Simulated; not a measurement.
# Fe6CdGe6, PBE: a self-consistent calculation at fixed positions

Program: an electronic-structure code (development build), plane waves with its own PAW datasets. The cell is a crystal's, with a point defect. It was generated, and needn't be a real material.

## Input

Lengths are in Å, energies in eV and positions fractional. Keys for the starting density, mixing and convergence are left out.

```yaml
crystal:
  lattice:
    - [2.544395, 4.410818, -0.004126]
    - [-2.551123, 4.414702, -0.008947]
    - [0.007654, -0.011984, 8.102033]
  atoms:
    - { symbol: Fe, position: [0.511886, 0.503572, 0.240405] }
    - { symbol: Cd, position: [0.465983, 0.004921, 0.252449] }
    - { symbol: Fe, position: [0.00914, 0.506049, 0.24301] }
    - { symbol: Fe, position: [0.015329, 0.49955, 0.761016] }
    - { symbol: Fe, position: [0.495134, 0.026915, 0.740668] }
    - { symbol: Fe, position: [0.493646, 0.485433, 0.744615] }
    - { symbol: Ge, position: [0.385867, 0.287721, 0.01235] }
    - { symbol: Ge, position: [0.686464, 0.6425, 0.991962] }
    - { symbol: Fe, position: [0.989259, 0.027328, 0.994266] }
    - { symbol: Ge, position: [0.975222, 0.017726, 0.335259] }
    - { symbol: Ge, position: [0.995232, 0.002989, 0.670809] }
    - { symbol: Ge, position: [0.312361, 0.36362, 0.496856] }
    - { symbol: Ge, position: [0.66496, 0.661909, 0.508176] }
kpoints:
  mp_grid: { grid: [4, 4, 3], shift: [0.5, 0.5, 0.5] }
magnetization:
  spin_polarized: false
scf:
  occupations: { method: cold, width: 0.0384 }
  lower_state_search: "off"
hamiltonian:
  pseudopotentials: { kind: paw }
  xc: pbe
basis:
  ecutwfc: 420
```

## Result

- Free energy: -60902.3386 eV per cell, -4684.7953 eV per atom (its zero depends on the PAW datasets)
- Energy extrapolated to zero smearing: -60902.3381 eV per cell
- Valence electrons: 200
- k-points at the start of the run: 24
- Spin: not polarised

Electrons near each atom are the smooth valence density's integral over a sphere (radii in Å: Fe 1.40, Cd 1.40, Ge 1.40). The spheres may overlap, only waves up to 11 Å⁻¹ are summed, and the values aren't ionic charges.

| Atom | Electrons |
|---|---|
| Fe 1 | 16.14 |
| Cd 2 | 19.52 |
| Fe 3 | 16.10 |
| Fe 4 | 16.03 |
| Fe 5 | 16.07 |
| Fe 6 | 16.11 |
| Ge 7 | 13.32 |
| Ge 8 | 13.20 |
| Fe 9 | 15.29 |
| Ge 10 | 13.05 |
| Ge 11 | 13.01 |
| Ge 12 | 13.22 |
| Ge 13 | 13.14 |

Long-wave Fourier components of the smooth valence density, as its integral over the cell times exp(-iG·r), in electrons:

| h k l | d, Å | Re | Im |
|---|---|---|---|
| 0 0 1 | 8.102 | 3.10 | -2.72 |
| 0 1 0 | 4.416 | -11.8 | -8.20 |
| 1 1 0 | 4.413 | -14.3 | 1.35 |
| 1 0 0 | 4.410 | -16.5 | -0.14 |
| 0 0 2 | 4.051 | -35.4 | -2.84 |
| 0 1 -1 | 3.882 | 1.60 | -2.21 |
| 1 1 -1 | 3.880 | 6.88 | -4.74 |
| 1 0 1 | 3.874 | 0.01 | 6.57 |
| 1 0 -1 | 3.873 | 3.04 | 0.43 |
| 0 1 1 | 3.872 | 3.66 | -6.56 |
| 1 1 1 | 3.870 | -3.62 | 1.26 |
| 0 1 -2 | 2.990 | 3.18 | -1.30 |
| 1 1 -2 | 2.989 | 7.25 | -2.93 |
| 1 0 2 | 2.983 | 5.08 | 12.3 |

This state isn't known to be the ground state.
